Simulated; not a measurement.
# BaPtGe3, r2SCAN: a self-consistent calculation at fixed positions

Program: an electronic-structure code (development build), plane waves with its own PAW datasets. The cell is strained, with displaced atoms. It was generated, and needn't be a real material.

## Input

Lengths are in Å, energies in eV and positions fractional. Keys for the starting density, mixing and convergence are left out.

```yaml
crystal:
  lattice:
    - [-0.020354, 4.475545, -0.018261]
    - [4.496384, -0.020354, -0.010631]
    - [2.249935, 2.248071, -5.047807]
  atoms:
    - { symbol: Ba, position: [0.965196, 0.98664, 0.988316] }
    - { symbol: Pt, position: [0.674243, 0.659025, 0.690459] }
    - { symbol: Ge, position: [0.404052, 0.402182, 0.168806] }
    - { symbol: Ge, position: [0.806019, 0.286551, 0.450914] }
    - { symbol: Ge, position: [0.184529, 0.737229, 0.510687] }
kpoints:
  mp_grid: { grid: [5, 5, 4], shift: [0.5, 0.5, 0.0] }
magnetization:
  spin_polarized: false
scf:
  occupations: { method: fermi_dirac }
  lower_state_search: "off"
hamiltonian:
  pseudopotentials: { kind: paw }
  xc: r2scan
basis:
  ecutwfc: 500
```

## Result

- Free energy: -31411.6855 eV per cell, -6282.3371 eV per atom (its zero depends on the PAW datasets)
- Energy extrapolated to zero smearing: -31411.6589 eV per cell
- Valence electrons: 70
- k-points at the start of the run: 51
- Spin: not polarised

Electrons near each atom are the smooth valence density's integral over a sphere (radii in Å: Ba 1.40, Pt 1.40, Ge 1.40). The spheres may overlap, only waves up to 11 Å⁻¹ are summed, and the values aren't ionic charges.

| Atom | Electrons |
|---|---|
| Ba 1 | 7.46 |
| Pt 2 | 17.49 |
| Ge 3 | 13.13 |
| Ge 4 | 13.09 |
| Ge 5 | 13.51 |

Long-wave Fourier components of the smooth valence density, as its integral over the cell times exp(-iG·r), in electrons:

| h k l | d, Å | Re | Im |
|---|---|---|---|
| 0 0 1 | 5.033 | -16.5 | 1.01 |
| 0 1 1 | 4.113 | -13.6 | -5.42 |
| 1 0 1 | 4.102 | -18.2 | -4.38 |
| 0 1 0 | 4.098 | -14.7 | 5.71 |
| 1 0 0 | 4.077 | -1.95 | 7.18 |
| 1 -1 0 | 3.186 | 5.75 | -2.77 |
| 1 1 1 | 3.158 | 5.84 | -0.22 |
| 0 1 2 | 2.695 | 15.4 | 7.95 |
| 1 0 2 | 2.695 | 11.3 | 6.71 |
| 1 -1 1 | 2.695 | 22.0 | 6.01 |
| 1 -1 -1 | 2.689 | 19.3 | -0.91 |
| 1 1 2 | 2.686 | 23.4 | 7.00 |
| 0 1 -1 | 2.683 | 19.1 | -8.29 |
| 1 0 -1 | 2.674 | 3.47 | -6.80 |

This state isn't known to be the ground state.
